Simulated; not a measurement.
# Y4Bi4Ag, r2SCAN: a self-consistent calculation at fixed positions

Program: an electronic-structure code (development build), plane waves with its own PAW datasets. The cell is a crystal's, with a point defect. It was generated, and needn't be a real material.

## Input

Lengths are in Å, energies in eV and positions fractional. Keys for the starting density, mixing and convergence are left out.

```yaml
crystal:
  lattice:
    - [-3.081282, 6.190936, 3.087342]
    - [3.086153, -3.107837, 6.204295]
    - [3.097409, 3.106643, -0.006225]
  atoms:
    - { symbol: "Y", position: [0.247356, 0.373919, 0.887104] }
    - { symbol: "Y", position: [0.242645, 0.870761, 0.383677] }
    - { symbol: "Y", position: [0.760508, 0.124262, 0.620991] }
    - { symbol: "Y", position: [0.755566, 0.632958, 0.13236] }
    - { symbol: Bi, position: [8.0e-06, 0.994422, 0.013756] }
    - { symbol: Bi, position: [0.000249, 0.499122, 0.492901] }
    - { symbol: Bi, position: [0.501405, 0.749509, 0.752275] }
    - { symbol: Bi, position: [0.496153, 0.245863, 0.254704] }
    - { symbol: Ag, position: [0.661177, 0.446057, 0.675311] }
kpoints:
  mp_grid: { grid: [3, 3, 4], shift: [0.0, 0.5, 0.5] }
magnetization:
  spin_polarized: false
scf:
  occupations: { method: gaussian, width: 0.1225 }
  lower_state_search: "off"
hamiltonian:
  pseudopotentials: { kind: paw }
  xc: r2scan
basis:
  ecutwfc: 500
```

## Result

- Free energy: -72692.9918 eV per cell, -8076.9991 eV per atom (its zero depends on the PAW datasets)
- Energy extrapolated to zero smearing: -72692.9854 eV per cell
- Valence electrons: 123
- k-points at the start of the run: 18
- Spin: not polarised

Electrons near each atom are the smooth valence density's integral over a sphere (radii in Å: Y 1.40, Bi 1.40, Ag 1.40). The spheres may overlap, only waves up to 11 Å⁻¹ are summed, and the values aren't ionic charges.

| Atom | Electrons |
|---|---|
| Y 1 | 8.88 |
| Y 2 | 8.84 |
| Y 3 | 8.93 |
| Y 4 | 9.05 |
| Bi 5 | 13.20 |
| Bi 6 | 13.32 |
| Bi 7 | 13.19 |
| Bi 8 | 13.18 |
| Ag 9 | 18.76 |

Long-wave Fourier components of the smooth valence density, as its integral over the cell times exp(-iG·r), in electrons:

| h k l | d, Å | Re | Im |
|---|---|---|---|
| 0 1 0 | 7.480 | -16.1 | -4.94 |
| 1 0 0 | 7.136 | -7.68 | 14.6 |
| 1 -1 0 | 5.677 | 4.39 | -16.2 |
| 1 1 0 | 4.767 | 12.0 | -9.21 |
| 1 0 1 | 4.194 | -8.10 | -14.9 |
| 0 0 1 | 4.192 | -7.28 | 11.7 |
| 1 -1 1 | 3.747 | 11.2 | 8.85 |
| 0 2 0 | 3.740 | 10.2 | 9.25 |
| 0 1 1 | 3.733 | 10.2 | -9.79 |
| 0 1 -1 | 3.586 | 14.6 | 14.6 |
| 1 -2 0 | 3.577 | 14.5 | 12.9 |
| 1 1 1 | 3.576 | 15.7 | 15.1 |
| 2 0 0 | 3.568 | 6.67 | -11.9 |
| 2 -1 0 | 3.462 | 8.88 | 9.79 |

This state isn't known to be the ground state.
